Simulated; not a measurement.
# C3O2Cl6, r2SCAN: a self-consistent calculation at fixed positions

Program: an electronic-structure code (development build), plane waves with its own PAW datasets. The system is an isolated atom, molecule or cluster in a periodic box.

## Input

Lengths are in Å, energies in eV and positions fractional. Keys for the starting density, mixing and convergence are left out.

```yaml
crystal:
  lattice:
    - [13.724908, 0.0, 0.0]
    - [0.0, 14.408446, 0.0]
    - [0.0, 0.0, 13.385224]
  atoms:
    - { symbol: C, position: [0.542855969, 0.559824207, 0.537632222] }
    - { symbol: C, position: [0.454670474, 0.536788423, 0.47905642] }
    - { symbol: O, position: [0.454673058, 0.437102527, 0.477351765] }
    - { symbol: C, position: [0.498201469, 0.412506963, 0.571704458] }
    - { symbol: O, position: [0.547585561, 0.49067033, 0.615619038] }
    - { symbol: Cl, position: [0.531238988, 0.672166842, 0.596972733] }
    - { symbol: Cl, position: [0.655839849, 0.552759918, 0.472620721] }
    - { symbol: Cl, position: [0.462529828, 0.580851243, 0.352894071] }
    - { symbol: Cl, position: [0.344160151, 0.570224055, 0.530125792] }
    - { symbol: Cl, position: [0.408031769, 0.362645005, 0.647105929] }
    - { symbol: Cl, position: [0.589886987, 0.327833158, 0.548884983] }
kpoints:
  mp_grid: { grid: [1, 1, 1], shift: [0.0, 0.0, 0.0] }
magnetization:
  spin_polarized: false
scf:
  occupations: { method: fermi_dirac }
  lower_state_search: "off"
hamiltonian:
  pseudopotentials: { kind: paw }
  xc: r2scan
total_charge: 1
basis:
  ecutwfc: 500
```

## Result

- Free energy: -8384.0059 eV per cell, -762.1824 eV per atom (its zero depends on the PAW datasets)
- Energy extrapolated to zero smearing: -8383.8605 eV per cell
- Valence electrons: 65
- k-points at the start of the run: 1
- Spin: not polarised

Electrons near each atom are the smooth valence density's integral over a sphere (radii in Å: C 1.06, O 0.95, Cl 1.28). The spheres may overlap, only waves up to 11 Å⁻¹ are summed, and the values aren't ionic charges.

| Atom | Electrons |
|---|---|
| C 1 | 4.55 |
| C 2 | 4.63 |
| O 3 | 5.92 |
| C 4 | 4.64 |
| O 5 | 5.90 |
| Cl 6 | 6.23 |
| Cl 7 | 6.26 |
| Cl 8 | 6.23 |
| Cl 9 | 6.33 |
| Cl 10 | 6.29 |
| Cl 11 | 6.26 |

Long-wave Fourier components of the smooth valence density, as its integral over the cell times exp(-iG·r), in electrons:

| h k l | d, Å | Re | Im |
|---|---|---|---|
| 0 1 0 | 14.408 | -50.6 | 0.85 |
| 1 0 0 | 13.725 | -54.0 | -0.33 |
| 0 0 1 | 13.385 | -53.9 | 11.0 |
| 1 1 0 | 9.938 | 41.7 | 0.93 |
| 1 -1 0 | 9.938 | 42.0 | 1.21 |
| 0 1 1 | 9.807 | 47.5 | -7.29 |
| 0 1 -1 | 9.807 | 37.1 | 5.45 |
| 1 0 1 | 9.583 | 44.3 | -10.3 |
| 1 0 -1 | 9.583 | 44.3 | 8.62 |
| 1 1 1 | 7.979 | -39.3 | 3.61 |
| 1 1 -1 | 7.979 | -30.9 | -4.16 |
| 1 -1 1 | 7.979 | -29.6 | 6.80 |
| 1 -1 -1 | 7.979 | -38.2 | -7.29 |
| 0 2 0 | 7.204 | 21.1 | -3.71 |

This state isn't known to be the ground state.
